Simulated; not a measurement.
# SrYNO2, HSE06: a self-consistent calculation at fixed positions

Program: an electronic-structure code (development build), plane waves with its own PAW datasets. The cell is a crystal's, with a point defect. It was generated, and needn't be a real material.

## Input

Lengths are in Å, energies in eV and positions fractional. Keys for the starting density, mixing and convergence are left out.

```yaml
crystal:
  lattice:
    - [4.219311, 0.032295, -0.023072]
    - [0.032295, 4.184581, 0.033675]
    - [-0.023072, 0.033675, 4.155102]
  atoms:
    - { symbol: Sr, position: [0.493381, 0.504081, 0.527307] }
    - { symbol: "Y", position: [0.999315, 0.011422, 0.978864] }
    - { symbol: "N", position: [0.490875, 0.035675, 0.029369] }
    - { symbol: O, position: [0.98135, 0.546774, 0.996315] }
    - { symbol: O, position: [0.958619, 0.989076, 0.501908] }
kpoints:
  mp_grid: { grid: [3, 3, 3], shift: [0, 0, 0] }
magnetization:
  spin_polarized: false
scf:
  occupations: { method: fermi_dirac, width: 0.0353 }
hamiltonian:
  pseudopotentials: { kind: paw }
  xc: hse06
basis:
  ecutwfc: 420
```

## Result

The hybrid ran on the mesh above. Its free energy and density were then corrected to a 4×4×4 mesh, by adding the change that a PBE run showed between the two meshes.

- Free energy: -8917.1044 eV per cell, -1783.4209 eV per atom (its zero depends on the PAW datasets)
- Valence electrons: 38
- k-points at the start of the run: 14
- Spin: not polarised

Electrons near each atom are the smooth valence density's integral over a sphere (radii in Å: Sr 1.40, Y 1.40, N 1.02, O 0.95). The spheres may overlap, only waves up to 11 Å⁻¹ are summed, and the values aren't ionic charges.

| Atom | Electrons |
|---|---|
| Sr 1 | 7.95 |
| Y 2 | 9.89 |
| N 3 | 4.64 |
| O 4 | 5.72 |
| O 5 | 5.71 |

Long-wave Fourier components of the smooth valence density, as its integral over the cell times exp(-iG·r), in electrons:

| h k l | d, Å | Re | Im |
|---|---|---|---|
| 1 0 0 | 4.219 | 7.21 | 1.55 |
| 0 1 0 | 4.184 | 5.11 | 0.64 |
| 0 0 1 | 4.154 | 5.08 | 1.43 |
| 1 1 0 | 2.994 | 6.43 | 2.55 |
| 1 0 -1 | 2.977 | 6.57 | -1.35 |
| 0 1 1 | 2.972 | 3.94 | -0.97 |
| 1 -1 0 | 2.948 | 6.87 | -1.17 |
| 1 0 1 | 2.944 | 6.34 | 0.06 |
| 0 1 -1 | 2.924 | 4.07 | 0.50 |
| 1 1 1 | 2.433 | -9.41 | 1.12 |
| 1 -1 -1 | 2.426 | -8.99 | -4.48 |
| 1 1 -1 | 2.425 | -9.42 | -2.03 |
| 1 -1 1 | 2.383 | -9.21 | -1.35 |
| 2 0 0 | 2.109 | 14.2 | 2.95 |

This state isn't known to be the ground state.
